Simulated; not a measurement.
# O3LaW, r2SCAN with spin-orbit coupling: a self-consistent calculation at fixed positions

Program: an electronic-structure code (development build), plane waves with its own PAW datasets. The cell is a known structure type with other elements put in, at an estimated volume. It was generated, and needn't be a real material.

## Input

Lengths are in Å, energies in eV and positions fractional. Keys for the starting density, mixing and convergence are left out.

```yaml
crystal:
  lattice:
    - [3.986589, 0.0, 0.0]
    - [0.0, 3.986589, 0.0]
    - [0.0, 0.0, 3.986589]
  atoms:
    - { symbol: O, position: [0.5, 0.5, 0.0] }
    - { symbol: O, position: [0.0, 0.5, 0.5] }
    - { symbol: O, position: [0.5, 0.0, 0.5] }
    - { symbol: La, position: [0.0, 0.0, 0.0] }
    - { symbol: W, position: [0.5, 0.5, 0.5], spin: 1, spin_axis: [0.0, 0.0, 1.0] }
kpoints:
  mp_grid: { grid: [5, 5, 5], shift: [0.5, 0.5, 0.5] }
magnetization:
  noncollinear: true
  spin_orbit: true
scf:
  occupations: { method: fermi_dirac }
hamiltonian:
  pseudopotentials: { kind: paw_fr }
  xc: r2scan
basis:
  ecutwfc: 500
```

## Result

- Free energy: -18333.9170 eV per cell, -3666.7834 eV per atom (its zero depends on the PAW datasets)
- Energy extrapolated to zero smearing: -18333.8699 eV per cell
- Valence electrons: 43
- k-points at the start of the run: 18
- Spin: spinor wavefunctions, with every site's spin moment under 0.01 μB

Electrons near each atom are the smooth valence density's integral over a sphere (radii in Å: O 0.95, La 1.40, W 1.40). The spheres may overlap, only waves up to 11 Å⁻¹ are summed, and the values aren't ionic charges.

| Atom | Electrons |
|---|---|
| O 1 | 5.82 |
| O 2 | 5.82 |
| O 3 | 5.82 |
| La 4 | 8.17 |
| W 5 | 13.30 |

Long-wave Fourier components of the smooth valence density, as its integral over the cell times exp(-iG·r), in electrons:

| h k l | d, Å | Re | Im |
|---|---|---|---|
| 0 0 1 | 3.987 | -8.67 | 0.00 |
| 0 1 0 | 3.987 | -8.67 | 0.00 |
| 1 0 0 | 3.987 | -8.67 | 0.00 |
| 0 1 1 | 2.819 | 6.09 | 0.00 |
| 0 1 -1 | 2.819 | 6.09 | 0.00 |
| 1 0 1 | 2.819 | 6.09 | 0.00 |
| 1 0 -1 | 2.819 | 6.09 | 0.00 |
| 1 1 0 | 2.819 | 6.09 | 0.00 |
| 1 -1 0 | 2.819 | 6.09 | 0.00 |
| 1 1 1 | 2.302 | 7.99 | 0.00 |
| 1 1 -1 | 2.302 | 7.99 | 0.00 |
| 1 -1 1 | 2.302 | 7.99 | 0.00 |
| 1 -1 -1 | 2.302 | 7.99 | 0.00 |
| 0 0 2 | 1.993 | 14.4 | 0.00 |

This state isn't known to be the ground state.
